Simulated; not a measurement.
# O8P2Cs, a composed functional: a self-consistent calculation at fixed positions

Program: an electronic-structure code (development build), plane waves with its own PAW datasets. The cell is a crystal's, with a point defect. It was generated, and needn't be a real material.

## Input

Lengths are in Å, energies in eV and positions fractional. Keys for the starting density, mixing and convergence are left out.

```yaml
crystal:
  lattice:
    - [4.35922, 2.516221, 0.110264]
    - [4.394869, -2.575414, 0.008267]
    - [0.378524, -0.175504, -8.781607]
  atoms:
    - { symbol: O, position: [0.770507, 0.784629, 0.581647] }
    - { symbol: O, position: [0.210897, 0.197021, 0.415769] }
    - { symbol: O, position: [0.662367, 0.694145, 0.858768] }
    - { symbol: O, position: [0.306276, 0.325881, 0.131502] }
    - { symbol: O, position: [0.304794, 0.803414, 0.654512] }
    - { symbol: O, position: [0.236579, 0.697547, 0.356218] }
    - { symbol: O, position: [0.696163, 0.210328, 0.357317] }
    - { symbol: O, position: [0.80175, 0.305972, 0.658547] }
    - { symbol: P, position: [0.651104, 0.630546, 0.698885] }
    - { symbol: P, position: [0.3589, 0.344493, 0.298723] }
    - { symbol: Cs, position: [0.000438, 0.974917, 0.991537] }
kpoints:
  mp_grid: { grid: [4, 4, 2], shift: [0.0, 0.0, 0.0] }
magnetization:
  spin_polarized: false
scf:
  occupations: { method: gaussian, width: 0.0786 }
  lower_state_search: "off"
hamiltonian:
  pseudopotentials: { kind: paw }
  xc: { exchange: { rpw86: 0.12, b88: 0.88 }, correlation: pbe }
basis:
  ecutwfc: 420
```

## Result

- Free energy: -11761.9092 eV per cell, -1069.2645 eV per atom (its zero depends on the PAW datasets)
- Energy extrapolated to zero smearing: -11761.8767 eV per cell
- Valence electrons: 67
- k-points at the start of the run: 20
- Spin: not polarised

Electrons near each atom are the smooth valence density's integral over a sphere (radii in Å: O 0.95, P 1.39, Cs 1.40). The spheres may overlap, only waves up to 11 Å⁻¹ are summed, and the values aren't ionic charges.

| Atom | Electrons |
|---|---|
| O 1 | 5.59 |
| O 2 | 5.51 |
| O 3 | 5.86 |
| O 4 | 5.80 |
| O 5 | 5.60 |
| O 6 | 5.46 |
| O 7 | 5.60 |
| O 8 | 5.71 |
| P 9 | 10.20 |
| P 10 | 8.68 |
| Cs 11 | 6.70 |

Long-wave Fourier components of the smooth valence density, as its integral over the cell times exp(-iG·r), in electrons:

| h k l | d, Å | Re | Im |
|---|---|---|---|
| 0 0 1 | 8.781 | -11.1 | 1.13 |
| 0 1 0 | 4.422 | -0.14 | 0.84 |
| 0 0 2 | 4.390 | -1.84 | 0.92 |
| 1 0 0 | 4.375 | -2.15 | -0.41 |
| 1 1 0 | 4.375 | 4.94 | -2.19 |
| 0 1 1 | 4.030 | -15.0 | 0.83 |
| 1 1 1 | 3.962 | 15.7 | 2.19 |
| 1 0 -1 | 3.947 | 17.7 | -0.76 |
| 1 0 1 | 3.886 | -14.0 | -0.32 |
| 0 1 -1 | 3.874 | 15.9 | 0.28 |
| 1 1 -1 | 3.871 | -18.6 | 2.15 |
| 0 1 2 | 3.196 | 7.81 | 1.77 |
| 1 1 2 | 3.145 | -4.80 | 3.87 |
| 1 0 -2 | 3.130 | 5.47 | 0.58 |

This state isn't known to be the ground state.
